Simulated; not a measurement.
# C4B4Nd2, PBE: a self-consistent calculation at fixed positions

Program: an electronic-structure code (development build), plane waves with its own PAW datasets. The cell is strained, with displaced atoms. It was generated, and needn't be a real material.

## Input

Lengths are in Å, energies in eV and positions fractional. Keys for the starting density, mixing and convergence are left out.

```yaml
crystal:
  lattice:
    - [5.440754, 0.073702, 0.131806]
    - [0.073702, 5.676166, -0.045587]
    - [0.092233, -0.0319, 3.888136]
  atoms:
    - { symbol: C, position: [0.16451, 0.669478, 0.494654] }
    - { symbol: C, position: [0.337997, 0.142209, 0.529038] }
    - { symbol: C, position: [0.852285, 0.339672, 0.505663] }
    - { symbol: C, position: [0.671465, 0.833867, 0.483462] }
    - { symbol: B, position: [0.368834, 0.854779, 0.499624] }
    - { symbol: B, position: [0.127237, 0.367093, 0.503553] }
    - { symbol: B, position: [0.65453, 0.140435, 0.531209] }
    - { symbol: B, position: [0.88384, 0.636633, 0.489447] }
    - { symbol: Nd, position: [0.016875, 0.993177, 0.98742] }
    - { symbol: Nd, position: [0.505867, 0.492143, 0.97698] }
kpoints:
  mp_grid: { grid: [4, 3, 5], shift: [0.5, 0.5, 0.5] }
magnetization:
  spin_polarized: false
scf:
  occupations: { method: fermi_dirac }
  lower_state_search: "off"
hamiltonian:
  pseudopotentials: { kind: paw }
  xc: pbe
basis:
  ecutwfc: 420
```

## Result

- Free energy: -16289.3985 eV per cell, -1628.9398 eV per atom (its zero depends on the PAW datasets)
- Energy extrapolated to zero smearing: -16288.8383 eV per cell
- Valence electrons: 56
- k-points at the start of the run: 30
- Spin: not polarised

Electrons near each atom are the smooth valence density's integral over a sphere (radii in Å: C 1.06, B 1.15, Nd 1.40). The spheres may overlap, only waves up to 11 Å⁻¹ are summed, and the values aren't ionic charges.

| Atom | Electrons |
|---|---|
| C 1 | 4.21 |
| C 2 | 3.99 |
| C 3 | 4.23 |
| C 4 | 4.03 |
| B 5 | 3.59 |
| B 6 | 3.49 |
| B 7 | 3.31 |
| B 8 | 3.62 |
| Nd 9 | 11.56 |
| Nd 10 | 11.53 |

Long-wave Fourier components of the smooth valence density, as its integral over the cell times exp(-iG·r), in electrons:

| h k l | d, Å | Re | Im |
|---|---|---|---|
| 0 1 0 | 5.674 | 0.25 | 0.41 |
| 1 0 0 | 5.435 | 0.79 | -0.75 |
| 1 1 0 | 3.979 | 11.2 | -0.81 |
| 0 0 1 | 3.884 | -2.12 | 2.48 |
| 1 -1 0 | 3.873 | 10.1 | -1.82 |
| 1 0 1 | 3.235 | -0.30 | -1.29 |
| 0 1 -1 | 3.231 | -1.15 | -0.38 |
| 0 1 1 | 3.180 | 1.07 | -0.54 |
| 1 0 -1 | 3.090 | -0.96 | 0.31 |
| 0 2 0 | 2.837 | 7.26 | 1.00 |
| 1 1 1 | 2.812 | 16.3 | 1.32 |
| 1 -1 1 | 2.808 | 17.4 | -0.42 |
| 1 1 -1 | 2.748 | 15.7 | -1.22 |
| 2 0 0 | 2.717 | 6.96 | -1.23 |

This state isn't known to be the ground state.
